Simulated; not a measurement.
# Al4Zn2Se8, a composed functional: a self-consistent calculation at fixed positions

Program: an electronic-structure code (development build), plane waves with its own PAW datasets. The cell is a known structure type with other elements put in, at an estimated volume. It was generated, and needn't be a real material.

## Input

Lengths are in Å, energies in eV and positions fractional. Keys for the starting density, mixing and convergence are left out.

```yaml
crystal:
  lattice:
    - [0.0, 5.241761, 5.241761]
    - [5.241761, 0.0, 5.241761]
    - [5.241761, 5.241761, 0.0]
  atoms:
    - { symbol: Al, position: [0.0, 0.0, 0.0] }
    - { symbol: Al, position: [0.5, 0.0, 0.0] }
    - { symbol: Al, position: [0.0, 0.0, 0.5] }
    - { symbol: Al, position: [0.0, 0.5, 0.0] }
    - { symbol: Zn, position: [0.375, 0.375, 0.375] }
    - { symbol: Zn, position: [0.625, 0.625, 0.625] }
    - { symbol: Se, position: [0.235, 0.235, 0.235] }
    - { symbol: Se, position: [0.205, 0.765, 0.765] }
    - { symbol: Se, position: [0.235, 0.235, 0.795] }
    - { symbol: Se, position: [0.765, 0.205, 0.765] }
    - { symbol: Se, position: [0.795, 0.235, 0.235] }
    - { symbol: Se, position: [0.765, 0.765, 0.765] }
    - { symbol: Se, position: [0.235, 0.795, 0.235] }
    - { symbol: Se, position: [0.765, 0.765, 0.205] }
kpoints:
  mp_grid: { grid: [3, 3, 3], shift: [0.0, 0.0, 0.0] }
magnetization:
  spin_polarized: false
scf:
  occupations: { method: fermi_dirac }
  lower_state_search: "off"
hamiltonian:
  pseudopotentials: { kind: paw }
  xc: { exchange: { pbe: 0.58, slater: 0.42 }, correlation: lyp }
basis:
  ecutwfc: 420
```

## Result

- Free energy: -51983.7787 eV per cell, -3713.1270 eV per atom (its zero depends on the PAW datasets)
- Energy extrapolated to zero smearing: -51983.7785 eV per cell
- Valence electrons: 164
- k-points at the start of the run: 4
- Spin: not polarised

Electrons near each atom are the smooth valence density's integral over a sphere (radii in Å: Al 1.40, Zn 1.40, Se 1.40). The spheres may overlap, only waves up to 11 Å⁻¹ are summed, and the values aren't ionic charges.

| Atom | Electrons |
|---|---|
| Al 1 | 2.41 |
| Al 2 | 2.41 |
| Al 3 | 2.41 |
| Al 4 | 2.41 |
| Zn 5 | 11.19 |
| Zn 6 | 11.19 |
| Se 7 | 15.28 |
| Se 8 | 15.28 |
| Se 9 | 15.28 |
| Se 10 | 15.28 |
| Se 11 | 15.28 |
| Se 12 | 15.28 |
| Se 13 | 15.28 |
| Se 14 | 15.28 |

Long-wave Fourier components of the smooth valence density, as its integral over the cell times exp(-iG·r), in electrons:

| h k l | d, Å | Re | Im |
|---|---|---|---|
| 0 0 1 | 6.053 | 4.86 | 0.00 |
| 0 1 0 | 6.053 | 4.86 | 0.00 |
| 1 0 0 | 6.053 | 4.86 | 0.00 |
| 1 1 1 | 6.053 | -4.86 | 0.00 |
| 0 1 -1 | 3.707 | 22.0 | 0.00 |
| 1 0 -1 | 3.707 | 22.0 | 0.00 |
| 1 1 2 | 3.707 | -22.0 | 0.00 |
| 1 2 1 | 3.707 | -22.0 | 0.00 |
| 1 -1 0 | 3.707 | 22.0 | 0.00 |
| 2 1 1 | 3.707 | -22.0 | 0.00 |
| 0 1 2 | 3.161 | 8.96 | 0.00 |
| 0 2 1 | 3.161 | 8.96 | 0.00 |
| 1 0 2 | 3.161 | 8.96 | 0.00 |
| 1 2 2 | 3.161 | 8.96 | 0.00 |

This state isn't known to be the ground state.
